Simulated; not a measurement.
# Sr2Co2O6, r2SCAN: a self-consistent calculation at fixed positions

Program: an electronic-structure code (development build), plane waves with its own PAW datasets. The cell is a known structure type with other elements put in, at an estimated volume. It was generated, and needn't be a real material.

## Input

Lengths are in Å, energies in eV and positions fractional. Keys for the starting density, mixing and convergence are left out.

```yaml
crystal:
  lattice:
    - [3.92085992, 0.0, 3.92085992]
    - [0.0, 3.92085992, 0.0]
    - [3.92085992, 0.0, -3.92085992]
  atoms:
    - { symbol: Sr, position: [0.0, 0.5, 0.5], spin: 0.0 }
    - { symbol: Sr, position: [0.5, 0.5, 0.0], spin: 0.0 }
    - { symbol: Co, position: [0.0, 0.0, 0.0], spin: 3.0 }
    - { symbol: Co, position: [0.5, 0.0, 0.5], spin: 3.0 }
    - { symbol: O, position: [0.25, 0.0, 0.25], spin: 0.0 }
    - { symbol: O, position: [0.75, 0.0, 0.75], spin: 0.0 }
    - { symbol: O, position: [0.0, 0.5, 0.0], spin: 0.0 }
    - { symbol: O, position: [0.5, 0.5, 0.5], spin: 0.0 }
    - { symbol: O, position: [0.25, 0.0, 0.75], spin: 0.0 }
    - { symbol: O, position: [0.75, 0.0, 0.25], spin: 0.0 }
kpoints:
  mp_grid: { grid: [3, 5, 3], shift: [0.5, 0.5, 0.5] }
magnetization:
  spin_polarized: true
scf:
  occupations: { method: fermi_dirac, width: 0.023 }
hamiltonian:
  pseudopotentials: { kind: paw }
  xc: r2scan
basis:
  ecutwfc: 500
```

## Result

- Free energy: -20788.2502 eV per cell, -2078.8250 eV per atom (its zero depends on the PAW datasets)
- Energy extrapolated to zero smearing: -20788.2462 eV per cell
- Valence electrons: 90
- k-points at the start of the run: 23 (the crystal's symmetry wasn't imposed)
- Spin: collinear
- Total spin moment of the cell: about 7.3 μB

Electrons near each atom are the smooth valence density's integral over a sphere (radii in Å: Sr 1.40, Co 1.39, O 0.95). The spheres may overlap, only waves up to 11 Å⁻¹ are summed, and the values aren't ionic charges. The spin moments are the program's own, from other spheres that don't overlap.

| Atom | Electrons | Spin moment, μB |
|---|---|---|
| Sr 1 | 8.00 | 0.00 |
| Sr 2 | 8.00 | 0.00 |
| Co 3 | 17.16 | 2.62 |
| Co 4 | 17.16 | 2.61 |
| O 5 | 5.65 | 0.28 |
| O 6 | 5.65 | 0.28 |
| O 7 | 5.64 | 0.25 |
| O 8 | 5.64 | 0.25 |
| O 9 | 5.65 | 0.28 |
| O 10 | 5.65 | 0.28 |

Long-wave Fourier components of the smooth valence density, as its integral over the cell times exp(-iG·r), in electrons:

| h k l | d, Å | Re | Im |
|---|---|---|---|
| 0 1 0 | 3.921 | 25.6 | 0.00 |
| 1 0 1 | 3.921 | 25.6 | 0.00 |
| 1 0 -1 | 3.921 | 25.6 | 0.00 |
| 0 0 2 | 2.772 | 23.4 | 0.00 |
| 1 1 1 | 2.772 | 23.4 | 0.00 |
| 1 1 -1 | 2.772 | 23.4 | 0.00 |
| 1 -1 1 | 2.772 | 23.4 | 0.00 |
| 1 -1 -1 | 2.772 | 23.4 | 0.00 |
| 2 0 0 | 2.772 | 23.4 | 0.00 |
| 0 1 2 | 2.264 | -6.40 | 0.00 |
| 0 1 -2 | 2.264 | -6.40 | 0.00 |
| 2 1 0 | 2.264 | -6.40 | 0.00 |
| 2 -1 0 | 2.264 | -6.40 | 0.00 |
| 0 2 0 | 1.960 | 40.5 | 0.00 |

This state isn't known to be the ground state.
